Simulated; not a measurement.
# SnNiMn, PBEsol: a self-consistent calculation at fixed positions

Program: an electronic-structure code (development build), plane waves with its own PAW datasets. The cell is a known structure type with other elements put in, then strained and with its atoms displaced. It was generated, and needn't be a real material.

## Input

Lengths are in Å, energies in eV and positions fractional. Keys for the starting density, mixing and convergence are left out.

```yaml
crystal:
  lattice:
    - [-0.003567, 2.971141, 2.963658]
    - [2.976383, 0.00015, 2.959941]
    - [2.974929, 2.96597, 0.001604]
  atoms:
    - { symbol: Sn, position: [0.989205, 0.999934, 0.022429] }
    - { symbol: Ni, position: [0.486519, 0.491661, 0.580393] }
    - { symbol: Mn, position: [0.224901, 0.290261, 0.23477] }
kpoints:
  mp_grid: { grid: [5, 5, 5], shift: [0.5, 0.0, 0.0] }
magnetization:
  spin_polarized: false
scf:
  occupations: { method: fermi_dirac }
  lower_state_search: "off"
hamiltonian:
  pseudopotentials: { kind: paw }
  xc: pbesol
basis:
  ecutwfc: 420
```

## Result

- Free energy: -15621.7507 eV per cell, -5207.2502 eV per atom (its zero depends on the PAW datasets)
- Energy extrapolated to zero smearing: -15621.6408 eV per cell
- Valence electrons: 47
- k-points at the start of the run: 63
- Spin: not polarised

Electrons near each atom are the smooth valence density's integral over a sphere (radii in Å: Sn 1.40, Ni 1.38, Mn 1.40). The spheres may overlap, only waves up to 11 Å⁻¹ are summed, and the values aren't ionic charges.

| Atom | Electrons |
|---|---|
| Sn 1 | 12.46 |
| Ni 2 | 17.60 |
| Mn 3 | 14.79 |

Long-wave Fourier components of the smooth valence density, as its integral over the cell times exp(-iG·r), in electrons:

| h k l | d, Å | Re | Im |
|---|---|---|---|
| 1 0 0 | 3.433 | -3.53 | -11.7 |
| 1 1 1 | 3.428 | -4.42 | 15.7 |
| 0 1 0 | 3.427 | -8.15 | -11.6 |
| 0 0 1 | 3.425 | -2.51 | -5.45 |
| 0 1 1 | 2.977 | 9.90 | -5.45 |
| 1 0 1 | 2.969 | 10.3 | -8.78 |
| 1 1 0 | 2.961 | 11.1 | 3.41 |
| 1 -1 0 | 2.104 | 23.6 | 3.85 |
| 1 1 2 | 2.100 | 20.2 | -8.76 |
| 1 0 -1 | 2.100 | 22.3 | 7.70 |
| 1 2 1 | 2.099 | 23.4 | -5.72 |
| 2 1 1 | 2.098 | 23.7 | -1.83 |
| 0 1 -1 | 2.095 | 22.0 | 3.85 |
| 1 -1 -1 | 1.796 | -5.81 | 2.32 |

This state isn't known to be the ground state.
